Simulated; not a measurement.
# Y2Te6Lu2Cu2, PBE: a self-consistent calculation at fixed positions

Program: an electronic-structure code (development build), plane waves with its own PAW datasets. The cell is a crystal's, with a point defect. It was generated, and needn't be a real material.

## Input

Lengths are in Å, energies in eV and positions fractional. Keys for the starting density, mixing and convergence are left out.

```yaml
crystal:
  lattice:
    - [4.185819, -0.058714, 0.085197]
    - [2.190597, -6.81036, 0.184167]
    - [-0.220594, 0.220314, -10.813074]
  atoms:
    - { symbol: "Y", position: [0.783434, 0.491903, 0.757861] }
    - { symbol: "Y", position: [0.235665, 0.530098, 0.241635] }
    - { symbol: Te, position: [0.000741, 0.996155, 0.002269] }
    - { symbol: Lu, position: [0.975672, 0.006375, 0.500288] }
    - { symbol: Cu, position: [0.47147, 0.051192, 0.745566] }
    - { symbol: Cu, position: [0.534968, 0.934595, 0.242152] }
    - { symbol: Te, position: [0.087371, 0.840207, 0.74784] }
    - { symbol: Te, position: [0.960842, 0.160656, 0.241022] }
    - { symbol: Lu, position: [0.348072, 0.284511, 0.932524] }
    - { symbol: Te, position: [0.663216, 0.703411, 0.446401] }
    - { symbol: Te, position: [0.640216, 0.708996, 0.063238] }
    - { symbol: Te, position: [0.384937, 0.286459, 0.567943] }
kpoints:
  mp_grid: { grid: [5, 3, 2], shift: [0.5, 0.5, 0.5] }
magnetization:
  spin_polarized: false
scf:
  occupations: { method: fermi_dirac }
  lower_state_search: "off"
hamiltonian:
  pseudopotentials: { kind: paw }
  xc: pbe
basis:
  ecutwfc: 420
```

## Result

- Free energy: -92296.5204 eV per cell, -7691.3767 eV per atom (its zero depends on the PAW datasets)
- Energy extrapolated to zero smearing: -92296.3688 eV per cell
- Valence electrons: 206
- k-points at the start of the run: 15
- Spin: not polarised

Electrons near each atom are the smooth valence density's integral over a sphere (radii in Å: Y 1.40, Te 1.40, Lu 1.40, Cu 1.40). The spheres may overlap, only waves up to 11 Å⁻¹ are summed, and the values aren't ionic charges.

| Atom | Electrons |
|---|---|
| Y 1 | 8.88 |
| Y 2 | 8.79 |
| Te 3 | 14.25 |
| Lu 4 | 22.95 |
| Cu 5 | 18.74 |
| Cu 6 | 18.71 |
| Te 7 | 14.30 |
| Te 8 | 14.27 |
| Lu 9 | 23.00 |
| Te 10 | 14.22 |
| Te 11 | 14.27 |
| Te 12 | 14.29 |

Long-wave Fourier components of the smooth valence density, as its integral over the cell times exp(-iG·r), in electrons:

| h k l | d, Å | Re | Im |
|---|---|---|---|
| 0 0 1 | 10.800 | 1.01 | 5.19 |
| 0 1 0 | 6.775 | 51.4 | -6.68 |
| 0 1 -1 | 5.846 | -25.3 | -6.61 |
| 0 1 1 | 5.638 | 5.73 | -7.10 |
| 0 0 2 | 5.400 | 0.28 | 0.11 |
| 0 1 -2 | 4.308 | -13.4 | -1.75 |
| 0 1 2 | 4.142 | 0.27 | -11.1 |
| 1 1 0 | 4.027 | -15.8 | 5.56 |
| 1 0 0 | 3.966 | -11.1 | -4.61 |
| 1 1 -1 | 3.837 | 7.37 | 3.26 |
| 1 0 -1 | 3.754 | -29.3 | -7.02 |
| 1 1 1 | 3.712 | -35.0 | -1.62 |
| 1 0 1 | 3.692 | 6.79 | -15.2 |
| 0 0 3 | 3.600 | -11.8 | 8.47 |

This state isn't known to be the ground state.
